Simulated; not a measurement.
# F6NaMnCs2, HSE06: a self-consistent calculation at fixed positions

Program: an electronic-structure code (development build), plane waves with its own PAW datasets. The cell matches entry 1535062 of the Crystallography Open Database, at 0.985 times its volume per atom.

## Input

Lengths are in Å, energies in eV and positions fractional. Keys for the starting density, mixing and convergence are left out.

```yaml
crystal:
  lattice:
    - [0.0, 4.358495, 4.358495]
    - [4.358495, 0.0, 4.358495]
    - [4.358495, 4.358495, 0.0]
  atoms:
    - { symbol: F, position: [0.785, 0.215, 0.215] }
    - { symbol: F, position: [0.215, 0.785, 0.215] }
    - { symbol: F, position: [0.215, 0.785, 0.785] }
    - { symbol: F, position: [0.785, 0.215, 0.785] }
    - { symbol: F, position: [0.215, 0.215, 0.785] }
    - { symbol: F, position: [0.785, 0.785, 0.215] }
    - { symbol: Na, position: [0.5, 0.5, 0.5] }
    - { symbol: Mn, position: [0.0, 0.0, 0.0] }
    - { symbol: Cs, position: [0.25, 0.25, 0.25] }
    - { symbol: Cs, position: [0.75, 0.75, 0.75] }
kpoints:
  mp_grid: { grid: [2, 2, 2], shift: [0, 0, 0] }
magnetization:
  spin_polarized: false
scf:
  occupations: { method: gaussian, width: 0.0645 }
hamiltonian:
  pseudopotentials: { kind: paw }
  xc: hse06
basis:
  ecutwfc: 420
```

## Result

The hybrid ran on the mesh above. Its free energy and density were then corrected to a 4×4×4 mesh, by adding the change that a PBE run showed between the two meshes.

- Free energy: -21591.4303 eV per cell, -2159.1430 eV per atom (its zero depends on the PAW datasets)
- Valence electrons: 84
- k-points at the start of the run: 3
- Spin: not polarised

Electrons near each atom are the smooth valence density's integral over a sphere (radii in Å: F 0.96, Na 1.40, Mn 1.40, Cs 1.40). The spheres may overlap, only waves up to 11 Å⁻¹ are summed, and the values aren't ionic charges.

| Atom | Electrons |
|---|---|
| F 1 | 6.76 |
| F 2 | 6.76 |
| F 3 | 6.76 |
| F 4 | 6.76 |
| F 5 | 6.76 |
| F 6 | 6.76 |
| Na 7 | 8.18 |
| Mn 8 | 15.84 |
| Cs 9 | 6.71 |
| Cs 10 | 6.71 |

Long-wave Fourier components of the smooth valence density, as its integral over the cell times exp(-iG·r), in electrons:

| h k l | d, Å | Re | Im |
|---|---|---|---|
| 0 0 1 | 5.033 | 13.5 | 0.00 |
| 0 1 0 | 5.033 | 13.5 | 0.00 |
| 1 0 0 | 5.033 | 13.5 | 0.00 |
| 1 1 1 | 5.033 | 13.5 | 0.00 |
| 0 1 1 | 4.359 | 23.1 | 0.00 |
| 1 0 1 | 4.359 | 23.1 | 0.00 |
| 1 1 0 | 4.359 | 23.1 | 0.00 |
| 1 2 1 | 3.082 | 14.3 | 0.00 |
| 2 1 1 | 3.082 | 14.3 | 0.00 |
| 0 1 -1 | 3.082 | 14.3 | 0.00 |
| 1 0 -1 | 3.082 | 14.3 | 0.00 |
| 1 1 2 | 3.082 | 14.3 | 0.00 |
| 1 -1 0 | 3.082 | 14.3 | 0.00 |
| 0 1 2 | 2.628 | 1.27 | 0.00 |

This state isn't known to be the ground state.
